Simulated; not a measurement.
# LuBAu3, a composed functional: a self-consistent calculation at fixed positions

Program: an electronic-structure code (development build), plane waves with its own PAW datasets. The cell is a known structure type with other elements put in, at an estimated volume. It was generated, and needn't be a real material.

## Input

Lengths are in Å, energies in eV and positions fractional. Keys for the starting density, mixing and convergence are left out.

```yaml
crystal:
  lattice:
    - [4.275837, 0.0, 0.0]
    - [0.0, 4.275837, 0.0]
    - [0.0, 0.0, 4.275837]
  atoms:
    - { symbol: Lu, position: [0.0, 0.0, 0.0] }
    - { symbol: B, position: [0.5, 0.5, 0.5] }
    - { symbol: Au, position: [0.0, 0.5, 0.5] }
    - { symbol: Au, position: [0.5, 0.0, 0.5] }
    - { symbol: Au, position: [0.5, 0.5, 0.0] }
kpoints:
  mp_grid: { grid: [3, 3, 3], shift: [0, 0, 0] }
magnetization:
  spin_polarized: false
scf:
  occupations: { method: fermi_dirac, width: 0.0212 }
hamiltonian:
  pseudopotentials: { kind: paw }
  xc:
    exchange: pbe
    correlation: pbe
    exx: { coeff: 0.229, omega: 0.337 }
basis:
  ecutwfc: 420
```

## Result

The hybrid ran on the mesh above. Its free energy and density were then corrected to a 4×4×4 mesh, by adding the change that a PBE run showed between the two meshes.

- Free energy: -54344.2311 eV per cell, -10868.8462 eV per atom (its zero depends on the PAW datasets)
- Valence electrons: 85
- k-points at the start of the run: 4
- Spin: not polarised

Electrons near each atom are the smooth valence density's integral over a sphere (radii in Å: Lu 1.40, B 1.15, Au 1.40). The spheres may overlap, only waves up to 11 Å⁻¹ are summed, and the values aren't ionic charges.

| Atom | Electrons |
|---|---|
| Lu 1 | 22.85 |
| B 2 | 3.37 |
| Au 3 | 18.22 |
| Au 4 | 18.22 |
| Au 5 | 18.22 |

Long-wave Fourier components of the smooth valence density, as its integral over the cell times exp(-iG·r), in electrons:

| h k l | d, Å | Re | Im |
|---|---|---|---|
| 0 0 1 | 4.276 | 3.34 | 0.00 |
| 0 1 0 | 4.276 | 3.34 | 0.00 |
| 1 0 0 | 4.276 | 3.34 | 0.00 |
| 0 1 1 | 3.023 | 6.77 | 0.00 |
| 0 1 -1 | 3.023 | 6.77 | 0.00 |
| 1 0 1 | 3.023 | 6.77 | 0.00 |
| 1 0 -1 | 3.023 | 6.77 | 0.00 |
| 1 1 0 | 3.023 | 6.77 | 0.00 |
| 1 -1 0 | 3.023 | 6.77 | 0.00 |
| 1 1 1 | 2.469 | 42.8 | 0.00 |
| 1 1 -1 | 2.469 | 42.8 | 0.00 |
| 1 -1 1 | 2.469 | 42.8 | 0.00 |
| 1 -1 -1 | 2.469 | 42.8 | 0.00 |
| 0 0 2 | 2.138 | 37.5 | 0.00 |

This state isn't known to be the ground state.
